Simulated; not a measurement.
# Rb2TeCl6, PBEsol: a self-consistent calculation at fixed positions

Program: an electronic-structure code (development build), plane waves with its own PAW datasets. The cell is a known structure type with other elements put in, then strained and with its atoms displaced. It was generated, and needn't be a real material.

## Input

Lengths are in Å, energies in eV and positions fractional. Keys for the starting density, mixing and convergence are left out.

```yaml
crystal:
  lattice:
    - [-0.056916, 5.301931, 5.227113]
    - [5.224223, -0.035426, 5.205623]
    - [5.207538, 5.263755, -0.01874]
  atoms:
    - { symbol: Rb, position: [0.257274, 0.276541, 0.235729] }
    - { symbol: Rb, position: [0.735619, 0.704864, 0.760741] }
    - { symbol: Te, position: [0.011632, 0.974889, 0.976563] }
    - { symbol: Cl, position: [0.743424, 0.261385, 0.262227] }
    - { symbol: Cl, position: [0.230423, 0.777103, 0.225758] }
    - { symbol: Cl, position: [0.220431, 0.753826, 0.781227] }
    - { symbol: Cl, position: [0.755637, 0.271513, 0.757163] }
    - { symbol: Cl, position: [0.238864, 0.21676, 0.76157] }
    - { symbol: Cl, position: [0.751686, 0.728987, 0.273376] }
kpoints:
  mp_grid: { grid: [3, 3, 3], shift: [0.0, 0.5, 0.0] }
magnetization:
  spin_polarized: false
scf:
  occupations: { method: fermi_dirac }
  lower_state_search: "off"
hamiltonian:
  pseudopotentials: { kind: paw }
  xc: pbesol
basis:
  ecutwfc: 420
```

## Result

- Free energy: -19710.7073 eV per cell, -2190.0786 eV per atom (its zero depends on the PAW datasets)
- Energy extrapolated to zero smearing: -19710.7073 eV per cell
- Valence electrons: 76
- k-points at the start of the run: 14
- Spin: not polarised

Electrons near each atom are the smooth valence density's integral over a sphere (radii in Å: Rb 1.40, Te 1.40, Cl 1.28). The spheres may overlap, only waves up to 11 Å⁻¹ are summed, and the values aren't ionic charges.

| Atom | Electrons |
|---|---|
| Rb 1 | 7.42 |
| Rb 2 | 7.43 |
| Te 3 | 14.05 |
| Cl 4 | 6.13 |
| Cl 5 | 6.18 |
| Cl 6 | 6.33 |
| Cl 7 | 6.18 |
| Cl 8 | 6.19 |
| Cl 9 | 6.14 |

Long-wave Fourier components of the smooth valence density, as the integral over the cell of the density times exp(-iG·r), in electrons:

| h k l | d, Å | Re | Im |
|---|---|---|---|
| 1 0 0 | 6.114 | 14.7 | -0.46 |
| 0 1 0 | 6.081 | 10.5 | 1.73 |
| 0 0 1 | 6.056 | 15.8 | 1.65 |
| 1 1 1 | 6.027 | 18.9 | 3.17 |
| 1 0 1 | 5.300 | 11.0 | -1.78 |
| 0 1 1 | 5.244 | 10.5 | 4.58 |
| 1 1 0 | 5.226 | 11.5 | -2.71 |
| 1 -1 0 | 3.754 | 12.0 | -7.35 |
| 2 1 1 | 3.722 | 11.9 | 2.28 |
| 0 1 -1 | 3.720 | 12.2 | 0.70 |
| 1 0 -1 | 3.716 | 12.2 | -5.78 |
| 1 1 2 | 3.702 | 11.6 | 6.74 |
| 1 2 1 | 3.687 | 10.4 | 2.47 |
| 2 0 1 | 3.204 | 9.80 | -0.20 |

This state isn't known to be the ground state.
